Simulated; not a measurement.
# Yb2Ni4, PBE: a self-consistent calculation at fixed positions

Program: an electronic-structure code (development build), plane waves with its own PAW datasets. The cell is a known structure type with other elements put in, at an estimated volume. It was generated, and needn't be a real material.

## Input

Lengths are in Å, energies in eV and positions fractional. Keys for the starting density, mixing and convergence are left out.

```yaml
crystal:
  lattice:
    - [0.0, 3.518174, 3.518174]
    - [3.518174, 0.0, 3.518174]
    - [3.518174, 3.518174, 0.0]
  atoms:
    - { symbol: Yb, position: [0.0, 0.0, 0.0] }
    - { symbol: Yb, position: [0.25, 0.25, 0.25] }
    - { symbol: Ni, position: [0.625, 0.625, 0.625] }
    - { symbol: Ni, position: [0.125, 0.625, 0.625] }
    - { symbol: Ni, position: [0.625, 0.625, 0.125] }
    - { symbol: Ni, position: [0.625, 0.125, 0.625] }
kpoints:
  mp_grid: { grid: [5, 5, 5], shift: [0.0, 0.0, 0.0] }
magnetization:
  spin_polarized: false
scf:
  occupations: { method: fermi_dirac }
  lower_state_search: "off"
hamiltonian:
  pseudopotentials: { kind: paw }
  xc: pbe
basis:
  ecutwfc: 420
```

## Result

- Free energy: -50950.9922 eV per cell, -8491.8320 eV per atom (its zero depends on the PAW datasets)
- Energy extrapolated to zero smearing: -50950.7922 eV per cell
- Valence electrons: 120
- k-points at the start of the run: 10
- Spin: not polarised

Electrons near each atom are the smooth valence density's integral over a sphere (radii in Å: Yb 1.40, Ni 1.38). The spheres may overlap, only waves up to 11 Å⁻¹ are summed, and the values aren't ionic charges.

| Atom | Electrons |
|---|---|
| Yb 1 | 22.14 |
| Yb 2 | 22.14 |
| Ni 3 | 17.86 |
| Ni 4 | 17.86 |
| Ni 5 | 17.86 |
| Ni 6 | 17.86 |

Long-wave Fourier components of the smooth valence density, as its integral over the cell times exp(-iG·r), in electrons:

| h k l | d, Å | Re | Im |
|---|---|---|---|
| 1 1 1 | 4.062 | -2.61 | -2.61 |
| 0 1 0 | 4.062 | -2.61 | 2.61 |
| 1 0 0 | 4.062 | -2.61 | 2.61 |
| 0 0 1 | 4.062 | -2.61 | 2.61 |
| 1 1 2 | 2.488 | 28.9 | 0.00 |
| 1 -1 0 | 2.488 | 28.9 | 0.00 |
| 0 1 -1 | 2.488 | 28.9 | 0.00 |
| 1 0 -1 | 2.488 | 28.9 | 0.00 |
| 1 2 1 | 2.488 | 28.9 | 0.00 |
| 2 1 1 | 2.488 | 28.9 | 0.00 |
| 0 2 1 | 2.122 | 28.1 | 28.1 |
| 1 2 2 | 2.122 | 28.1 | -28.1 |
| 1 -1 1 | 2.122 | 28.1 | -28.1 |
| 1 -1 -1 | 2.122 | 28.1 | 28.1 |

This state isn't known to be the ground state.
